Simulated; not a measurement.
# HfO3, r2SCAN: a self-consistent calculation at fixed positions

Program: an electronic-structure code (development build), plane waves with its own PAW datasets. The system is an isolated atom, molecule or cluster in a periodic box.

## Input

Lengths are in Å, energies in eV and positions fractional. Keys for the starting density, mixing and convergence are left out.

```yaml
crystal:
  lattice:
    - [9.501715, 0.0, 0.0]
    - [0.0, 10.050201, 0.0]
    - [0.0, 0.0, 10.25855]
  atoms:
    - { symbol: Hf, position: [0.468016385, 0.481623676, 0.545438036] }
    - { symbol: O, position: [0.620460033, 0.358826743, 0.647310371] }
    - { symbol: O, position: [0.422823125, 0.439961463, 0.351539022] }
    - { symbol: O, position: [0.379539967, 0.641173257, 0.648460978] }
kpoints:
  mp_grid: { grid: [1, 1, 1], shift: [0.0, 0.0, 0.0] }
magnetization:
  spin_polarized: false
scf:
  occupations: { method: methfessel_paxton, width: 0.0356 }
  lower_state_search: "off"
hamiltonian:
  pseudopotentials: { kind: paw }
  xc: r2scan
basis:
  ecutwfc: 500
```

## Result

- Free energy: -17430.3900 eV per cell, -4357.5975 eV per atom (its zero depends on the PAW datasets)
- Energy extrapolated to zero smearing: -17430.3917 eV per cell
- Valence electrons: 44
- k-points at the start of the run: 1
- Spin: not polarised

Electrons near each atom are the smooth valence density's integral over a sphere (radii in Å: Hf 1.40, O 0.95). The spheres may overlap, only waves up to 11 Å⁻¹ are summed, and the values aren't ionic charges.

| Atom | Electrons |
|---|---|
| Hf 1 | 23.79 |
| O 2 | 5.35 |
| O 3 | 5.40 |
| O 4 | 5.39 |

Long-wave Fourier components of the smooth valence density, as its integral over the cell times exp(-iG·r), in electrons:

| h k l | d, Å | Re | Im |
|---|---|---|---|
| 0 0 1 | 10.259 | -34.0 | 11.7 |
| 0 1 0 | 10.050 | -37.3 | -5.02 |
| 1 0 0 | 9.502 | -37.7 | -7.63 |
| 0 1 1 | 7.179 | 28.7 | -4.12 |
| 0 1 -1 | 7.179 | 30.9 | 11.9 |
| 1 0 1 | 6.971 | 28.9 | -2.99 |
| 1 0 -1 | 6.971 | 30.9 | 15.1 |
| 1 1 0 | 6.904 | 37.5 | 11.7 |
| 1 -1 0 | 6.904 | 27.8 | 2.61 |
| 1 1 1 | 5.728 | -27.7 | 2.86 |
| 1 1 -1 | 5.728 | -31.0 | -21.4 |
| 1 -1 1 | 5.728 | -24.1 | -1.32 |
| 1 -1 -1 | 5.728 | -24.0 | -3.00 |
| 0 0 2 | 5.129 | 13.2 | -17.1 |

This state isn't known to be the ground state.
